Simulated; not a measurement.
# Gd2S6Yb2, a composed functional: a self-consistent calculation at fixed positions

Program: an electronic-structure code (development build), plane waves with its own PAW datasets. The cell is a known structure type with other elements put in, then strained and with its atoms displaced. It was generated, and needn't be a real material.

## Input

Lengths are in Å, energies in eV and positions fractional. Keys for the starting density, mixing and convergence are left out.

```yaml
crystal:
  lattice:
    - [4.006805, -0.001406, 0.030335]
    - [2.005669, -6.463987, -0.042658]
    - [-0.074179, -0.087722, -9.542113]
  atoms:
    - { symbol: Gd, position: [0.718295, 0.51915, 0.734096] }
    - { symbol: Gd, position: [0.267231, 0.490332, 0.252217] }
    - { symbol: S, position: [0.078179, 0.811369, 0.745854] }
    - { symbol: S, position: [0.956269, 0.158892, 0.256256] }
    - { symbol: Yb, position: [0.010196, 0.997797, 0.99635] }
    - { symbol: Yb, position: [0.023186, 0.973512, 0.501283] }
    - { symbol: S, position: [0.342253, 0.276975, 0.927733] }
    - { symbol: S, position: [0.652538, 0.728301, 0.426993] }
    - { symbol: S, position: [0.642208, 0.71258, 0.063118] }
    - { symbol: S, position: [0.367881, 0.277014, 0.56859] }
kpoints:
  mp_grid: { grid: [5, 3, 2], shift: [0.0, 0.0, 0.5] }
magnetization:
  spin_polarized: false
scf:
  occupations: { method: fermi_dirac }
  lower_state_search: standard
hamiltonian:
  pseudopotentials: { kind: paw }
  xc: { exchange: r2scan, correlation: pbe }
basis:
  ecutwfc: 500
```

## Result

- Free energy: -51737.1732 eV per cell, -5173.7173 eV per atom (its zero depends on the PAW datasets)
- Energy extrapolated to zero smearing: -51736.8395 eV per cell
- Valence electrons: 120
- k-points at the start of the run: 15
- Spin: not polarised

Electrons near each atom are the smooth valence density's integral over a sphere (radii in Å: Gd 1.40, S 1.32, Yb 1.40). The spheres may overlap, only waves up to 11 Å⁻¹ are summed, and the values aren't ionic charges.

| Atom | Electrons |
|---|---|
| Gd 1 | 15.61 |
| Gd 2 | 15.57 |
| S 3 | 5.50 |
| S 4 | 5.39 |
| Yb 5 | 21.91 |
| Yb 6 | 22.00 |
| S 7 | 5.29 |
| S 8 | 5.39 |
| S 9 | 5.31 |
| S 10 | 5.28 |

Long-wave Fourier components of the smooth valence density, as its integral over the cell times exp(-iG·r), in electrons:

| h k l | d, Å | Re | Im |
|---|---|---|---|
| 0 0 1 | 9.540 | -2.18 | 0.78 |
| 0 1 0 | 6.463 | 13.2 | 5.20 |
| 0 1 1 | 5.396 | -1.91 | -3.17 |
| 0 1 -1 | 5.306 | 4.55 | -3.16 |
| 0 0 2 | 4.770 | 15.0 | -1.19 |
| 0 1 2 | 3.872 | 56.7 | 5.39 |
| 1 1 0 | 3.828 | 34.0 | -0.64 |
| 1 0 0 | 3.826 | 30.6 | -4.68 |
| 0 1 -2 | 3.805 | 55.2 | -0.53 |
| 1 0 -1 | 3.576 | 16.5 | 0.97 |
| 1 1 -1 | 3.564 | -15.2 | -1.97 |
| 1 1 1 | 3.541 | 14.4 | -0.06 |
| 1 0 1 | 3.527 | -15.6 | -0.74 |
| 0 2 0 | 3.231 | 40.3 | 3.92 |

This state isn't known to be the ground state.
